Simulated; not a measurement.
# Be4Cu4, RPBE: a self-consistent calculation at fixed positions

Program: an electronic-structure code (development build), plane waves with its own PAW datasets. The cell is strained, with displaced atoms. It was generated, and needn't be a real material.

## Input

Lengths are in Å, energies in eV and positions fractional. Keys for the starting density, mixing and convergence are left out.

```yaml
crystal:
  lattice:
    - [5.292313, -0.002891, -0.003513]
    - [-0.002891, 5.283934, -0.001581]
    - [-0.001756, -0.000791, 2.645341]
  atoms:
    - { symbol: Be, position: [0.988381, 0.048604, 0.117309] }
    - { symbol: Be, position: [0.04422, 0.56107, 0.905267] }
    - { symbol: Be, position: [0.521149, 0.054634, 0.926881] }
    - { symbol: Be, position: [0.526326, 0.546965, 0.017537] }
    - { symbol: Cu, position: [0.278691, 0.247651, 0.516934] }
    - { symbol: Cu, position: [0.27482, 0.724308, 0.566284] }
    - { symbol: Cu, position: [0.753496, 0.243222, 0.54496] }
    - { symbol: Cu, position: [0.762527, 0.780856, 0.56398] }
kpoints:
  mp_grid: { grid: [4, 4, 7], shift: [0.5, 0.0, 0.5] }
magnetization:
  spin_polarized: false
scf:
  occupations: { method: gaussian, width: 0.08 }
  lower_state_search: "off"
hamiltonian:
  pseudopotentials: { kind: paw }
  xc: rpbe
basis:
  ecutwfc: 420
```

## Result

- Free energy: -26893.3733 eV per cell, -3361.6717 eV per atom (its zero depends on the PAW datasets)
- Energy extrapolated to zero smearing: -26893.3693 eV per cell
- Valence electrons: 84
- k-points at the start of the run: 56
- Spin: not polarised

Electrons near each atom are the smooth valence density's integral over a sphere (radii in Å: Be 1.31, Cu 1.40). The spheres may overlap, only waves up to 11 Å⁻¹ are summed, and the values aren't ionic charges.

| Atom | Electrons |
|---|---|
| Be 1 | 2.55 |
| Be 2 | 3.07 |
| Be 3 | 2.99 |
| Be 4 | 2.56 |
| Cu 5 | 19.18 |
| Cu 6 | 19.31 |
| Cu 7 | 19.32 |
| Cu 8 | 19.21 |

Long-wave Fourier components of the smooth valence density, as the integral over the cell of the density times exp(-iG·r), in electrons:

| h k l | d, Å | Re | Im |
|---|---|---|---|
| 1 0 0 | 5.292 | -4.09 | 0.57 |
| 0 1 0 | 5.284 | 1.57 | -0.49 |
| 1 -1 0 | 3.741 | 0.36 | 4.92 |
| 1 1 0 | 3.737 | 0.98 | 7.74 |
| 2 0 0 | 2.646 | -51.4 | 11.3 |
| 0 0 1 | 2.645 | -50.3 | 16.4 |
| 0 2 0 | 2.642 | -51.6 | -2.00 |
| 1 0 -1 | 2.368 | 4.81 | 0.82 |
| 2 -1 0 | 2.367 | -0.47 | -0.26 |
| 0 1 -1 | 2.366 | 4.05 | 1.81 |
| 2 1 0 | 2.365 | -1.81 | 0.35 |
| 1 0 1 | 2.365 | 0.74 | -0.65 |
| 0 1 1 | 2.365 | -6.34 | 2.06 |
| 1 -2 0 | 2.365 | 11.0 | -1.02 |

This state isn't known to be the ground state.
